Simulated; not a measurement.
# TlC, a composed functional: a self-consistent calculation at fixed positions

Program: an electronic-structure code (development build), plane waves with its own PAW datasets. The cell is a known structure type with other elements put in, then strained and with its atoms displaced. It was generated, and needn't be a real material.

## Input

Lengths are in Å, energies in eV and positions fractional. Keys for the starting density, mixing and convergence are left out.

```yaml
crystal:
  lattice:
    - [-0.001719, 2.579419, 2.552887]
    - [2.563541, 0.010526, 2.540642]
    - [2.570482, 2.574115, 0.003585]
  atoms:
    - { symbol: Tl, position: [0.926108, 0.908711, 0.05502] }
    - { symbol: C, position: [0.470968, 0.502907, 0.509487] }
kpoints:
  mp_grid: { grid: [6, 6, 6], shift: [0.5, 0.0, 0.5] }
magnetization:
  spin_polarized: false
scf:
  occupations: { method: cold, width: 0.0109 }
  lower_state_search: "off"
hamiltonian:
  pseudopotentials: { kind: paw }
  xc: { exchange: r2scan, correlation: pbe }
basis:
  ecutwfc: 500
```

## Result

- Free energy: -11704.1490 eV per cell, -5852.0745 eV per atom (its zero depends on the PAW datasets)
- Energy extrapolated to zero smearing: -11704.1490 eV per cell
- Valence electrons: 17
- k-points at the start of the run: 108
- Spin: not polarised

Electrons near each atom are the smooth valence density's integral over a sphere (radii in Å: Tl 1.40, C 1.06). The spheres may overlap, only waves up to 11 Å⁻¹ are summed, and the values aren't ionic charges.

| Atom | Electrons |
|---|---|
| Tl 1 | 11.30 |
| C 2 | 3.41 |

Long-wave Fourier components of the smooth valence density, as its integral over the cell times exp(-iG·r), in electrons:

| h k l | d, Å | Re | Im |
|---|---|---|---|
| 1 0 0 | 2.965 | 3.85 | 2.63 |
| 1 1 1 | 2.962 | 2.98 | 4.10 |
| 0 0 1 | 2.957 | 4.13 | -2.16 |
| 0 1 0 | 2.946 | 3.42 | 3.71 |
| 1 0 1 | 2.571 | 7.58 | 0.91 |
| 0 1 1 | 2.568 | 7.44 | 1.16 |
| 1 1 0 | 2.545 | 4.69 | 5.21 |
| 1 1 2 | 1.819 | 3.82 | 1.12 |
| 1 -1 0 | 1.815 | 3.96 | -0.19 |
| 2 1 1 | 1.815 | 2.05 | 3.15 |
| 1 0 -1 | 1.811 | 2.92 | 2.48 |
| 1 2 1 | 1.804 | 1.74 | 3.08 |
| 0 1 -1 | 1.803 | 2.69 | 2.54 |
| 2 1 2 | 1.552 | 1.06 | 1.51 |

This state isn't known to be the ground state.
